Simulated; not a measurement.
# Bi2Zn2, a composed functional: a self-consistent calculation at fixed positions

Program: an electronic-structure code (development build), plane waves with its own PAW datasets. The cell is strained, with displaced atoms. It was generated, and needn't be a real material.

## Input

Lengths are in Å, energies in eV and positions fractional. Keys for the starting density, mixing and convergence are left out.

```yaml
crystal:
  lattice:
    - [2.384681, 3.870314, -0.083579]
    - [-2.208114, 3.768373, -0.058564]
    - [-0.040327, -0.132299, 7.354619]
  atoms:
    - { symbol: Bi, position: [0.316781, 0.34399, 0.388878] }
    - { symbol: Bi, position: [0.664051, 0.670121, 0.880958] }
    - { symbol: Zn, position: [0.315451, 0.347929, 0.981461] }
    - { symbol: Zn, position: [0.64203, 0.665695, 0.509251] }
kpoints:
  mp_grid: { grid: [5, 5, 3], shift: [0.5, 0.5, 0.5] }
magnetization:
  spin_polarized: false
scf:
  occupations: { method: fermi_dirac }
  lower_state_search: "off"
hamiltonian:
  pseudopotentials: { kind: paw }
  xc:
    exchange: { pbe: { weight: 1.0, kappa: 1.191, mu: 0.2235 } }
    correlation: { pbe: { weight: 1.0, beta: 0.0327 } }
basis:
  ecutwfc: 420
```

## Result

- Free energy: -31557.2667 eV per cell, -7889.3167 eV per atom (its zero depends on the PAW datasets)
- Energy extrapolated to zero smearing: -31557.2094 eV per cell
- Valence electrons: 54
- k-points at the start of the run: 38
- Spin: not polarised

Electrons near each atom are the smooth valence density's integral over a sphere (radii in Å: Bi 1.40, Zn 1.40). The spheres may overlap, only waves up to 11 Å⁻¹ are summed, and the values aren't ionic charges.

| Atom | Electrons |
|---|---|
| Bi 1 | 12.86 |
| Bi 2 | 12.92 |
| Zn 3 | 11.18 |
| Zn 4 | 11.23 |

Long-wave Fourier components of the smooth valence density, as its integral over the cell times exp(-iG·r), in electrons:

| h k l | d, Å | Re | Im |
|---|---|---|---|
| 0 0 1 | 7.351 | -0.49 | 2.44 |
| 1 0 0 | 4.013 | -19.3 | -1.87 |
| 0 1 0 | 3.857 | -20.5 | 0.92 |
| 1 1 0 | 3.815 | -18.4 | -0.94 |
| 0 0 2 | 3.675 | 20.6 | 20.0 |
| 1 0 -1 | 3.564 | 11.8 | -1.54 |
| 1 0 1 | 3.482 | -8.62 | -4.77 |
| 1 1 -1 | 3.437 | -10.9 | 5.29 |
| 0 1 -1 | 3.429 | 9.81 | -2.97 |
| 0 1 1 | 3.401 | -9.65 | -4.19 |
| 1 1 1 | 3.337 | 8.41 | 3.89 |
| 1 0 -2 | 2.748 | -11.6 | 5.05 |
| 1 1 -2 | 2.696 | -5.42 | 7.59 |
| 0 1 -2 | 2.674 | -11.2 | 7.63 |

This state isn't known to be the ground state.
